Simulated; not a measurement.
# Bi2K6, a composed functional: a self-consistent calculation at fixed positions

Program: an electronic-structure code (development build), plane waves with its own PAW datasets. The cell matches entry 1010295 of the Crystallography Open Database, at 1.019 times its volume per atom.

## Input

Lengths are in Å, energies in eV and positions fractional. Keys for the starting density, mixing and convergence are left out.

```yaml
crystal:
  lattice:
    - [6.21663055, 0.0, 0.0]
    - [-3.10831528, 5.38375501, 0.0]
    - [0.0, 0.0, 11.0013632]
  atoms:
    - { symbol: Bi, position: [0.3333, 0.6667, 0.25] }
    - { symbol: Bi, position: [0.6666, 0.3333, 0.75] }
    - { symbol: K, position: [0.0, 0.0, 0.25] }
    - { symbol: K, position: [0.0, 0.0, 0.75] }
    - { symbol: K, position: [0.3333, 0.6667, 0.583] }
    - { symbol: K, position: [0.6666, 0.3333, 0.083] }
    - { symbol: K, position: [0.3333, 0.6667, 0.917] }
    - { symbol: K, position: [0.6667, 0.3334, 0.417] }
kpoints:
  mp_grid: { grid: [4, 4, 2], shift: [0.0, 0.0, 0.5] }
magnetization:
  spin_polarized: false
scf:
  occupations: { method: gaussian, width: 0.0318 }
hamiltonian:
  pseudopotentials: { kind: paw }
  xc: { exchange: { slater: 0.42, rpbe: 0.58 }, correlation: lyp }
basis:
  ecutwfc: 420
```

## Result

- Free energy: -33532.1414 eV per cell, -4191.5177 eV per atom (its zero depends on the PAW datasets)
- Energy extrapolated to zero smearing: -33532.1414 eV per cell
- Valence electrons: 84
- k-points at the start of the run: 16
- Spin: not polarised

Electrons near each atom are the smooth valence density's integral over a sphere (radii in Å: Bi 1.40, K 1.40). The spheres may overlap, only waves up to 11 Å⁻¹ are summed, and the values aren't ionic charges.

| Atom | Electrons |
|---|---|
| Bi 1 | 12.88 |
| Bi 2 | 12.88 |
| K 3 | 7.84 |
| K 4 | 7.84 |
| K 5 | 7.82 |
| K 6 | 7.82 |
| K 7 | 7.82 |
| K 8 | 7.82 |

Long-wave Fourier components of the smooth valence density, as its integral over the cell times exp(-iG·r), in electrons:

| h k l | d, Å | Re | Im |
|---|---|---|---|
| 0 0 2 | 5.501 | -24.9 | 0.00 |
| 1 -1 0 | 5.384 | -12.4 | -0.01 |
| 1 0 0 | 5.384 | -12.4 | -0.01 |
| 0 1 0 | 5.384 | -12.4 | 0.00 |
| 1 -1 1 | 4.836 | 8.45 | 0.00 |
| 1 -1 -1 | 4.836 | -8.45 | 0.00 |
| 1 0 1 | 4.836 | -8.45 | -0.01 |
| 1 0 -1 | 4.836 | 8.44 | 0.00 |
| 0 1 1 | 4.836 | 8.46 | 0.00 |
| 0 1 -1 | 4.836 | -8.45 | 0.00 |
| 1 -1 2 | 3.848 | -8.33 | 0.00 |
| 1 -1 -2 | 3.848 | -8.33 | 0.00 |
| 1 0 2 | 3.848 | -8.33 | 0.00 |
| 1 0 -2 | 3.848 | -8.33 | 0.00 |

This state isn't known to be the ground state.
